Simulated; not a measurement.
# MgTl, PBE: a self-consistent calculation at fixed positions

Program: an electronic-structure code (development build), plane waves with its own PAW datasets. The cell is a known structure type with other elements put in, then strained and with its atoms displaced. It was generated, and needn't be a real material.

## Input

Lengths are in Å, energies in eV and positions fractional. Keys for the starting density, mixing and convergence are left out.

```yaml
crystal:
  lattice:
    - [3.540627, -0.009133, 0.004299]
    - [-0.009133, 3.538768, 0.006254]
    - [0.004299, 0.006254, 3.536974]
  atoms:
    - { symbol: Mg, position: [0.523503, 0.44045, 0.628086] }
    - { symbol: Tl, position: [0.091097, 0.029088, 0.895512] }
kpoints:
  mp_grid: { grid: [5, 5, 5], shift: [0.5, 0.5, 0.0] }
magnetization:
  spin_polarized: false
scf:
  occupations: { method: fermi_dirac }
  lower_state_search: "off"
hamiltonian:
  pseudopotentials: { kind: paw }
  xc: pbe
basis:
  ecutwfc: 420
```

## Result

- Free energy: -13366.6467 eV per cell, -6683.3234 eV per atom (its zero depends on the PAW datasets)
- Energy extrapolated to zero smearing: -13366.6351 eV per cell
- Valence electrons: 23
- k-points at the start of the run: 63
- Spin: not polarised

Electrons near each atom are the smooth valence density's integral over a sphere (radii in Å: Mg 1.40, Tl 1.40). The spheres may overlap, only waves up to 11 Å⁻¹ are summed, and the values aren't ionic charges.

| Atom | Electrons |
|---|---|
| Mg 1 | 9.25 |
| Tl 2 | 11.54 |

Long-wave Fourier components of the smooth valence density, as its integral over the cell times exp(-iG·r), in electrons:

| h k l | d, Å | Re | Im |
|---|---|---|---|
| 1 0 0 | 3.541 | -0.68 | -3.31 |
| 0 1 0 | 3.539 | 0.94 | -4.28 |
| 0 0 1 | 3.537 | 1.19 | 10.5 |
| 1 -1 0 | 2.509 | 10.6 | -5.29 |
| 0 1 1 | 2.506 | 10.8 | -0.23 |
| 1 0 1 | 2.505 | 9.19 | -4.84 |
| 1 0 -1 | 2.499 | 6.89 | -1.14 |
| 0 1 -1 | 2.497 | 6.03 | 1.93 |
| 1 1 0 | 2.497 | 10.2 | -2.27 |
| 1 -1 -1 | 2.047 | -3.66 | -5.02 |
| 1 -1 1 | 2.046 | 2.36 | 6.71 |
| 1 1 1 | 2.044 | -1.00 | 2.79 |
| 1 1 -1 | 2.035 | -2.40 | -8.81 |
| 2 0 0 | 1.770 | 6.24 | -4.17 |

This state isn't known to be the ground state.
